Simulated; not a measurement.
# Ga2Nd2As4K4, PBE: a self-consistent calculation at fixed positions

Program: an electronic-structure code (development build), plane waves with its own PAW datasets. The cell is disordered. It was generated, and needn't be a real material.

## Input

Lengths are in Å, energies in eV and positions fractional. Keys for the starting density, mixing and convergence are left out.

```yaml
crystal:
  lattice:
    - [6.623135, 0.629935, 0.34237]
    - [1.056334, 8.224605, -1.096298]
    - [2.255857, 0.181407, 6.999424]
  atoms:
    - { symbol: Ga, position: [0.713848, 0.567221, 0.487088] }
    - { symbol: Ga, position: [0.45001, 0.224669, 0.791346] }
    - { symbol: Nd, position: [0.242863, 0.529024, 0.547417] }
    - { symbol: Nd, position: [0.241784, 0.942604, 0.708163] }
    - { symbol: As, position: [0.758345, 0.142044, 0.928697] }
    - { symbol: As, position: [0.677396, 0.400064, 0.182566] }
    - { symbol: As, position: [0.033641, 0.319221, 0.851188] }
    - { symbol: As, position: [0.508208, 0.739496, 0.277324] }
    - { symbol: K, position: [0.813518, 0.020174, 0.40198] }
    - { symbol: K, position: [0.70658, 0.791241, 0.844142] }
    - { symbol: K, position: [0.333423, 0.133263, 0.27095] }
    - { symbol: K, position: [0.119669, 0.578234, 0.113104] }
kpoints:
  mp_grid: { grid: [3, 3, 3], shift: [0.0, 0.0, 0.0] }
magnetization:
  spin_polarized: false
scf:
  occupations: { method: fermi_dirac }
  lower_state_search: "off"
hamiltonian:
  pseudopotentials: { kind: paw }
  xc: pbe
basis:
  ecutwfc: 420
```

## Result

- Free energy: -47801.2987 eV per cell, -3983.4416 eV per atom (its zero depends on the PAW datasets)
- Energy extrapolated to zero smearing: -47800.5535 eV per cell
- Valence electrons: 150
- k-points at the start of the run: 14
- Spin: not polarised

Electrons near each atom are the smooth valence density's integral over a sphere (radii in Å: Ga 1.40, Nd 1.40, As 1.40, K 1.40). The spheres may overlap, only waves up to 11 Å⁻¹ are summed, and the values aren't ionic charges.

| Atom | Electrons |
|---|---|
| Ga 1 | 11.87 |
| Ga 2 | 11.92 |
| Nd 3 | 11.55 |
| Nd 4 | 11.56 |
| As 5 | 14.10 |
| As 6 | 13.99 |
| As 7 | 14.07 |
| As 8 | 13.99 |
| K 9 | 7.85 |
| K 10 | 7.93 |
| K 11 | 7.89 |
| K 12 | 7.89 |

Long-wave Fourier components of the smooth valence density, as its integral over the cell times exp(-iG·r), in electrons:

| h k l | d, Å | Re | Im |
|---|---|---|---|
| 0 1 0 | 8.082 | -11.0 | -13.8 |
| 0 0 1 | 6.796 | 3.55 | 5.63 |
| 1 0 0 | 6.026 | -15.8 | 11.3 |
| 1 0 1 | 5.707 | 23.1 | 28.0 |
| 0 1 -1 | 5.635 | -9.63 | -40.2 |
| 1 1 0 | 5.543 | -0.20 | -10.8 |
| 1 1 1 | 4.927 | -10.9 | -5.13 |
| 0 1 1 | 4.855 | 25.3 | -8.52 |
| 1 -1 1 | 4.435 | -18.2 | 3.76 |
| 1 -1 0 | 4.338 | -6.17 | 6.35 |
| 0 2 0 | 4.041 | -2.90 | -11.2 |
| 1 1 -1 | 3.857 | 11.4 | 18.3 |
| 1 0 -1 | 3.844 | -4.64 | -5.25 |
| 1 2 0 | 3.829 | 19.5 | 3.45 |

This state isn't known to be the ground state.
